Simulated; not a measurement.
# Sr2MoFeO6, a composed functional: a self-consistent calculation at fixed positions

Program: an electronic-structure code (development build), plane waves with its own PAW datasets. The cell is strained, with displaced atoms. It was generated, and needn't be a real material.

## Input

Lengths are in Å, energies in eV and positions fractional. Keys for the starting density, mixing and convergence are left out.

```yaml
crystal:
  lattice:
    - [-0.09564, 5.691429, -0.074082]
    - [5.728066, -0.09564, -0.205517]
    - [2.962022, 2.850453, -4.203252]
  atoms:
    - { symbol: Sr, position: [0.745397, 0.268298, 0.502887] }
    - { symbol: Sr, position: [0.243542, 0.765446, 0.489517] }
    - { symbol: Mo, position: [0.507144, 0.477166, 0.999346] }
    - { symbol: Fe, position: [0.008748, 0.997407, 0.000163] }
    - { symbol: O, position: [0.22219, 0.231132, 0.537378] }
    - { symbol: O, position: [0.747197, 0.772183, 0.462529] }
    - { symbol: O, position: [0.275872, 0.272449, 0.974018] }
    - { symbol: O, position: [0.246361, 0.746355, 0.993308] }
    - { symbol: O, position: [0.782041, 0.745306, 0.990164] }
    - { symbol: O, position: [0.773666, 0.260139, 0.986969] }
kpoints:
  mp_grid: { grid: [4, 4, 5], shift: [0.0, 0.5, 0.0] }
magnetization:
  spin_polarized: false
scf:
  occupations: { method: fermi_dirac }
  lower_state_search: "off"
hamiltonian:
  pseudopotentials: { kind: paw }
  xc: { exchange: r2scan, correlation: pbe }
basis:
  ecutwfc: 500
```

## Result

- Free energy: -19980.3793 eV per cell, -1998.0379 eV per atom (its zero depends on the PAW datasets)
- Energy extrapolated to zero smearing: -19980.3308 eV per cell
- Valence electrons: 86
- k-points at the start of the run: 40
- Spin: not polarised

Electrons near each atom are the smooth valence density's integral over a sphere (radii in Å: Sr 1.40, Mo 1.40, Fe 1.40, O 0.95). The spheres may overlap, only waves up to 11 Å⁻¹ are summed, and the values aren't ionic charges.

| Atom | Electrons |
|---|---|
| Sr 1 | 7.98 |
| Sr 2 | 7.97 |
| Mo 3 | 12.81 |
| Fe 4 | 16.43 |
| O 5 | 5.68 |
| O 6 | 5.69 |
| O 7 | 5.77 |
| O 8 | 5.66 |
| O 9 | 5.68 |
| O 10 | 5.70 |

Long-wave Fourier components of the smooth valence density, as the integral over the cell of the density times exp(-iG·r), in electrons:

| h k l | d, Å | Re | Im |
|---|---|---|---|
| 0 1 1 | 4.839 | 4.46 | -1.31 |
| 1 0 1 | 4.718 | 5.67 | -0.26 |
| 1 0 0 | 4.597 | 5.25 | -0.26 |
| 0 1 0 | 4.520 | 3.21 | -1.04 |
| 1 -1 0 | 4.103 | 20.3 | -4.26 |
| 0 0 1 | 4.054 | 20.7 | 1.54 |
| 1 1 1 | 3.963 | 20.4 | 3.01 |
| 1 1 2 | 2.938 | 18.7 | -0.16 |
| 1 -1 -1 | 2.931 | 18.2 | -3.24 |
| 0 2 1 | 2.857 | 17.6 | 0.39 |
| 2 0 1 | 2.844 | 18.0 | 3.37 |
| 1 -1 1 | 2.839 | 17.8 | -1.90 |
| 1 1 0 | 2.740 | 17.5 | 0.26 |
| 0 1 2 | 2.515 | 0.85 | -0.72 |

This state isn't known to be the ground state. Spin polarisation was switched off, and a magnetic state may lie much lower.
